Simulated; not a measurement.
# Ge2Ba2Al2H2, a composed functional: a self-consistent calculation at fixed positions

Program: an electronic-structure code (development build), plane waves with its own PAW datasets. The cell is a crystal's, with a point defect. It was generated, and needn't be a real material.

## Input

Lengths are in Å, energies in eV and positions fractional. Keys for the starting density, mixing and convergence are left out.

```yaml
crystal:
  lattice:
    - [6.835764, 3.992307, 0.1424]
    - [-2.115312, 3.709504, -0.059289]
    - [0.121066, -0.012292, 4.926664]
  atoms:
    - { symbol: Ge, position: [0.027704, 0.985089, 0.97649] }
    - { symbol: Ba, position: [0.515134, 0.53887, 0.966415] }
    - { symbol: Al, position: [0.321088, 0.002623, 0.537933] }
    - { symbol: Al, position: [0.849866, 0.520065, 0.469394] }
    - { symbol: Ge, position: [0.156807, 0.486442, 0.481796] }
    - { symbol: Ba, position: [0.63424, 0.021551, 0.47634] }
    - { symbol: H, position: [0.353227, 0.026635, 0.877539] }
    - { symbol: H, position: [0.839792, 0.50414, 0.901034] }
kpoints:
  mp_grid: { grid: [3, 4, 4], shift: [0.5, 0.0, 0.5] }
magnetization:
  spin_polarized: false
scf:
  occupations: { method: methfessel_paxton, width: 0.1066 }
  lower_state_search: "off"
hamiltonian:
  pseudopotentials: { kind: paw }
  xc: { exchange: { rpw86: 0.57, b88: 0.43 }, correlation: pbe }
basis:
  ecutwfc: 420
```

## Result

- Free energy: -21733.7266 eV per cell, -2716.7158 eV per atom (its zero depends on the PAW datasets)
- Energy extrapolated to zero smearing: -21733.7255 eV per cell
- Valence electrons: 56
- k-points at the start of the run: 24
- Spin: not polarised

Electrons near each atom are the smooth valence density's integral over a sphere (radii in Å: Ge 1.40, Ba 1.40, Al 1.40, H 0.66). The spheres may overlap, only waves up to 11 Å⁻¹ are summed, and the values aren't ionic charges.

| Atom | Electrons |
|---|---|
| Ge 1 | 12.39 |
| Ba 2 | 7.49 |
| Al 3 | 2.44 |
| Al 4 | 2.15 |
| Ge 5 | 12.93 |
| Ba 6 | 7.76 |
| H 7 | 0.68 |
| H 8 | 0.56 |

Long-wave Fourier components of the smooth valence density, as the integral over the cell of the density times exp(-iG·r), in electrons:

| h k l | d, Å | Re | Im |
|---|---|---|---|
| 1 0 0 | 7.911 | 6.65 | -6.36 |
| 0 0 1 | 4.923 | -2.25 | 1.96 |
| 0 1 0 | 4.269 | 0.00 | 0.73 |
| 1 0 1 | 4.253 | 3.16 | 3.98 |
| 1 0 -1 | 4.110 | 2.71 | 4.15 |
| 2 0 0 | 3.956 | 8.71 | -16.4 |
| 1 1 0 | 3.774 | 3.61 | 7.04 |
| 1 -1 0 | 3.739 | 4.55 | 7.20 |
| 0 1 -1 | 3.272 | 12.7 | 1.43 |
| 0 1 1 | 3.180 | 12.0 | 4.64 |
| 2 0 1 | 3.143 | 15.3 | 11.0 |
| 1 -1 1 | 3.042 | 22.2 | -10.2 |
| 2 0 -1 | 3.027 | 18.2 | 6.32 |
| 1 1 -1 | 3.006 | 18.0 | -14.6 |

This state isn't known to be the ground state.
